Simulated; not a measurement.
# S8Cu4Cd2Ge2, PBE +U: a self-consistent calculation at fixed positions

Program: an electronic-structure code (development build), plane waves with its own PAW datasets. The cell is a crystal's, with a point defect. It was generated, and needn't be a real material.

## Input

Lengths are in Å, energies in eV and positions fractional. Keys for the starting density, mixing and convergence are left out.

```yaml
crystal:
  lattice:
    - [7.542351, -0.000907, 0.102161]
    - [-0.000773, 6.768956, 0.059653]
    - [0.08366, 0.057323, 6.351029]
  atoms:
    - { symbol: S, position: [0.231892, 0.346541, 0.352027] }
    - { symbol: S, position: [0.270147, 0.650065, 0.873379] }
    - { symbol: S, position: [0.772502, 0.343559, 0.357821] }
    - { symbol: Cu, position: [0.732596, 0.646167, 0.864161], spin: 1.0 }
    - { symbol: S, position: [0.994294, 0.194798, 0.840527] }
    - { symbol: S, position: [0.49742, 0.810281, 0.334759] }
    - { symbol: S, position: [0.252162, 0.323506, 0.001153] }
    - { symbol: Cu, position: [0.258204, 0.668586, 0.502947], spin: 1.0 }
    - { symbol: Cu, position: [0.754408, 0.318023, 0.996536], spin: 1.0 }
    - { symbol: Cu, position: [0.755069, 0.671754, 0.494619], spin: 1.0 }
    - { symbol: S, position: [0.986838, 0.844309, 0.402451] }
    - { symbol: S, position: [0.505148, 0.139349, 0.909385] }
    - { symbol: Cd, position: [0.990739, 0.841475, 0.996934] }
    - { symbol: Cd, position: [0.503031, 0.16471, 0.496752] }
    - { symbol: Ge, position: [0.001925, 0.184274, 0.485639] }
    - { symbol: Ge, position: [0.507651, 0.82645, 0.98414] }
kpoints:
  mp_grid: { grid: [3, 3, 3], shift: [0.0, 0.5, 0.5] }
magnetization:
  spin_polarized: true
scf:
  occupations: { method: fermi_dirac }
  lower_state_search: "off"
hamiltonian:
  pseudopotentials: { kind: paw }
  xc: pbe
  hubbard: { projectors: atomic, sites: [{ species: Cu, l: d, u_eff: 6.43 }] }
basis:
  ecutwfc: 420
```

## Result

- Free energy: -58813.0807 eV per cell, -3675.8175 eV per atom (its zero depends on the PAW datasets)
- Energy extrapolated to zero smearing: -58812.9751 eV per cell
- Valence electrons: 192
- k-points at the start of the run: 14
- Spin: collinear, with every site's spin moment under 0.01 μB

Electrons near each atom are the smooth valence density's integral over a sphere (radii in Å: S 1.32, Cu 1.40, Cd 1.40, Ge 1.40). The spheres may overlap, only waves up to 11 Å⁻¹ are summed, and the values aren't ionic charges.

| Atom | Electrons |
|---|---|
| S 1 | 5.48 |
| S 2 | 5.37 |
| S 3 | 5.46 |
| Cu 4 | 18.64 |
| S 5 | 5.45 |
| S 6 | 5.44 |
| S 7 | 5.33 |
| Cu 8 | 18.60 |
| Cu 9 | 18.74 |
| Cu 10 | 18.67 |
| S 11 | 5.42 |
| S 12 | 5.47 |
| Cd 13 | 18.74 |
| Cd 14 | 18.71 |
| Ge 15 | 13.30 |
| Ge 16 | 13.40 |

Long-wave Fourier components of the smooth valence density, as the integral over the cell of the density times exp(-iG·r), in electrons:

| h k l | d, Å | Re | Im |
|---|---|---|---|
| 1 0 0 | 7.540 | -1.24 | 28.3 |
| 0 1 0 | 6.768 | -6.55 | 20.2 |
| 0 0 1 | 6.349 | -3.46 | 9.00 |
| 1 -1 0 | 5.038 | -0.27 | -14.0 |
| 1 1 0 | 5.035 | 0.57 | -8.59 |
| 1 0 1 | 4.922 | -3.41 | 20.4 |
| 1 0 -1 | 4.794 | 15.4 | 23.6 |
| 0 1 1 | 4.672 | -6.16 | 0.51 |
| 0 1 -1 | 4.590 | 12.8 | 11.8 |
| 1 1 1 | 4.006 | 16.3 | -16.2 |
| 1 -1 1 | 3.955 | 6.07 | -1.73 |
| 1 -1 -1 | 3.938 | -3.01 | -15.4 |
| 1 1 -1 | 3.887 | 2.99 | -5.17 |
| 2 0 0 | 3.770 | -11.0 | 1.90 |

This state isn't known to be the ground state.
